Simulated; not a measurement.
# Co2F6K2, PBE +U: a self-consistent calculation at fixed positions

Program: an electronic-structure code (development build), plane waves with its own PAW datasets. The cell is a known structure type with other elements put in, at an estimated volume. It was generated, and needn't be a real material.

## Input

Lengths are in Å, energies in eV and positions fractional. Keys for the starting density, mixing and convergence are left out.

```yaml
crystal:
  lattice:
    - [0.0, 4.21344185, 4.21344185]
    - [4.21344185, 0.0, 4.21344185]
    - [4.21344185, 4.21344185, 0.0]
  atoms:
    - { symbol: Co, position: [0.0, 0.0, 0.0], spin: 3.0 }
    - { symbol: Co, position: [0.5, 0.5, 0.5], spin: -3.0 }
    - { symbol: F, position: [0.75, 0.25, 0.25] }
    - { symbol: F, position: [0.25, 0.75, 0.75] }
    - { symbol: F, position: [0.25, 0.75, 0.25] }
    - { symbol: F, position: [0.75, 0.25, 0.75] }
    - { symbol: F, position: [0.25, 0.25, 0.75] }
    - { symbol: F, position: [0.75, 0.75, 0.25] }
    - { symbol: K, position: [0.25, 0.25, 0.25] }
    - { symbol: K, position: [0.75, 0.75, 0.75] }
kpoints:
  mp_grid: { grid: [4, 4, 4], shift: [0.0, 0.0, 0.0] }
magnetization:
  spin_polarized: true
scf:
  occupations: { method: fermi_dirac }
hamiltonian:
  pseudopotentials: { kind: paw }
  xc: pbe
  hubbard:
    projectors: all-electron-ortho-atomic
    sites: [{ species: Co, l: d, u_eff: 5.77 }]
basis:
  ecutwfc: 420
```

## Result

- Free energy: -18181.9384 eV per cell, -1818.1938 eV per atom (its zero depends on the PAW datasets)
- Energy extrapolated to zero smearing: -18181.9384 eV per cell
- Valence electrons: 94
- k-points at the start of the run: 36 (the crystal's symmetry wasn't imposed)
- Spin: collinear
- Total spin moment of the cell: about 0.0 μB

Electrons near each atom are the smooth valence density's integral over a sphere (radii in Å: Co 1.39, F 0.96, K 1.40). The spheres may overlap, only waves up to 11 Å⁻¹ are summed, and the values aren't ionic charges. The spin moments are the program's own, from other spheres that don't overlap.

| Atom | Electrons | Spin moment, μB |
|---|---|---|
| Co 1 | 16.12 | 2.67 |
| Co 2 | 16.12 | -2.67 |
| F 3 | 6.70 | 0.00 |
| F 4 | 6.70 | 0.00 |
| F 5 | 6.70 | 0.00 |
| F 6 | 6.70 | 0.00 |
| F 7 | 6.70 | 0.00 |
| F 8 | 6.70 | 0.00 |
| K 9 | 7.82 | 0.00 |
| K 10 | 7.82 | 0.00 |

Long-wave Fourier components of the smooth valence density, as its integral over the cell times exp(-iG·r), in electrons:

| h k l | d, Å | Re | Im |
|---|---|---|---|
| 0 1 1 | 4.213 | 27.8 | 0.00 |
| 1 0 1 | 4.213 | 27.8 | 0.00 |
| 1 1 0 | 4.213 | 27.8 | 0.00 |
| 0 1 -1 | 2.979 | 23.7 | 0.00 |
| 1 0 -1 | 2.979 | 23.7 | 0.00 |
| 1 1 2 | 2.979 | 23.7 | 0.00 |
| 1 2 1 | 2.979 | 23.7 | 0.00 |
| 1 -1 0 | 2.979 | 23.7 | 0.00 |
| 2 1 1 | 2.979 | 23.6 | 0.00 |
| 0 1 2 | 2.541 | -0.06 | 0.00 |
| 0 2 1 | 2.541 | 0.06 | 0.00 |
| 1 0 2 | 2.541 | -0.03 | 0.00 |
| 1 1 -1 | 2.541 | -0.03 | 0.00 |
| 1 2 0 | 2.541 | 0.03 | 0.00 |

This state isn't known to be the ground state.
